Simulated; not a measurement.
# AsBi, PBE: a self-consistent calculation at fixed positions

Program: an electronic-structure code (development build), plane waves with its own PAW datasets. The cell is a known structure type with other elements put in, at an estimated volume. It was generated, and needn't be a real material.

## Input

Lengths are in Å, energies in eV and positions fractional. Keys for the starting density, mixing and convergence are left out.

```yaml
crystal:
  lattice:
    - [2.035202, 3.525068, 0.0]
    - [-2.035202, 3.525068, 0.0]
    - [0.0, -2.350045, 3.652625]
  atoms:
    - { symbol: As, position: [0.0, 0.0, 0.0] }
    - { symbol: Bi, position: [0.5, 0.5, 0.5] }
kpoints:
  mp_grid: { grid: [5, 5, 5], shift: [0.0, 0.0, 0.5] }
magnetization:
  spin_polarized: false
scf:
  occupations: { method: fermi_dirac }
  lower_state_search: "off"
hamiltonian:
  pseudopotentials: { kind: paw }
  xc: pbe
basis:
  ecutwfc: 420
```

## Result

- Free energy: -17252.6103 eV per cell, -8626.3052 eV per atom (its zero depends on the PAW datasets)
- Energy extrapolated to zero smearing: -17252.6026 eV per cell
- Valence electrons: 30
- k-points at the start of the run: 19
- Spin: not polarised

Electrons near each atom are the smooth valence density's integral over a sphere (radii in Å: As 1.40, Bi 1.40). The spheres may overlap, only waves up to 11 Å⁻¹ are summed, and the values aren't ionic charges.

| Atom | Electrons |
|---|---|
| As 1 | 13.96 |
| Bi 2 | 12.73 |

Long-wave Fourier components of the smooth valence density, as its integral over the cell times exp(-iG·r), in electrons:

| h k l | d, Å | Re | Im |
|---|---|---|---|
| 0 0 1 | 3.653 | 1.87 | 0.00 |
| 0 1 0 | 3.356 | 1.99 | 0.00 |
| 1 0 0 | 3.356 | 1.99 | 0.00 |
| 1 1 -1 | 3.356 | 1.99 | 0.00 |
| 0 1 -1 | 2.965 | 17.7 | 0.00 |
| 1 0 -1 | 2.965 | 17.7 | 0.00 |
| 1 1 0 | 2.965 | 17.7 | 0.00 |
| 1 1 -2 | 2.163 | 12.7 | 0.00 |
| 0 1 1 | 2.163 | 12.7 | 0.00 |
| 1 0 1 | 2.163 | 12.7 | 0.00 |
| 1 2 -1 | 2.035 | 11.8 | 0.00 |
| 2 1 -1 | 2.035 | 11.8 | 0.00 |
| 1 -1 0 | 2.035 | 11.8 | 0.00 |
| 1 1 1 | 1.861 | 2.77 | 0.00 |

This state isn't known to be the ground state.
